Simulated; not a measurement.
# Ba2Zn2I2O2, HSE06: a self-consistent calculation at fixed positions

Program: an electronic-structure code (development build), plane waves with its own PAW datasets. The cell is a known structure type with other elements put in, then strained and with its atoms displaced. It was generated, and needn't be a real material.

## Input

Lengths are in Å, energies in eV and positions fractional. Keys for the starting density, mixing and convergence are left out.

```yaml
crystal:
  lattice:
    - [4.35671, -0.127501, 0.04907]
    - [2.385189, -6.765399, -0.116026]
    - [-0.075768, -0.133791, -6.777561]
  atoms:
    - { symbol: Ba, position: [0.412087, 0.210247, 0.753135] }
    - { symbol: Ba, position: [0.598553, 0.775069, 0.264119] }
    - { symbol: Zn, position: [0.107035, 0.816169, 0.759103] }
    - { symbol: Zn, position: [0.909023, 0.187717, 0.256805] }
    - { symbol: I, position: [0.702771, 0.591482, 0.755369] }
    - { symbol: I, position: [0.340396, 0.376036, 0.259373] }
    - { symbol: O, position: [0.003209, 0.00923, 0.005855] }
    - { symbol: O, position: [0.979319, 0.002054, 0.492959] }
kpoints:
  mp_grid: { grid: [3, 2, 2], shift: [0, 0, 0] }
magnetization:
  spin_polarized: false
scf:
  occupations: { method: fermi_dirac, width: 0.0295 }
hamiltonian:
  pseudopotentials: { kind: paw }
  xc: hse06
basis:
  ecutwfc: 420
```

## Result

The hybrid ran on the mesh above. Its free energy and density were then corrected to a 5×3×3 mesh, by adding the change that a PBE run showed between the two meshes.

- Free energy: -34719.4918 eV per cell, -4339.9365 eV per atom (its zero depends on the PAW datasets)
- Valence electrons: 90
- k-points at the start of the run: 8
- Spin: not polarised

Electrons near each atom are the smooth valence density's integral over a sphere (radii in Å: Ba 1.40, Zn 1.40, I 1.40, O 0.95). The spheres may overlap, only waves up to 11 Å⁻¹ are summed, and the values aren't ionic charges.

| Atom | Electrons |
|---|---|
| Ba 1 | 7.33 |
| Ba 2 | 7.32 |
| Zn 3 | 11.33 |
| Zn 4 | 11.62 |
| I 5 | 15.23 |
| I 6 | 15.28 |
| O 7 | 5.55 |
| O 8 | 5.58 |

Long-wave Fourier components of the smooth valence density, as its integral over the cell times exp(-iG·r), in electrons:

| h k l | d, Å | Re | Im |
|---|---|---|---|
| 0 0 1 | 6.772 | -0.74 | -0.40 |
| 0 1 0 | 6.689 | -0.06 | -2.77 |
| 0 1 1 | 4.861 | -23.4 | -0.56 |
| 0 1 -1 | 4.662 | 23.8 | 2.23 |
| 1 1 0 | 4.213 | 13.6 | -0.70 |
| 1 0 0 | 4.065 | 7.23 | 1.51 |
| 1 1 -1 | 3.594 | -6.06 | -0.55 |
| 1 1 1 | 3.560 | 6.90 | -1.87 |
| 1 0 -1 | 3.541 | 5.71 | -2.33 |
| 1 0 1 | 3.432 | -4.32 | 1.02 |
| 0 0 2 | 3.386 | -38.6 | 4.84 |
| 0 2 0 | 3.344 | -5.37 | -0.08 |
| 1 2 0 | 3.213 | 28.1 | 1.50 |
| 0 1 2 | 3.073 | 17.0 | 0.80 |

This state isn't known to be the ground state.
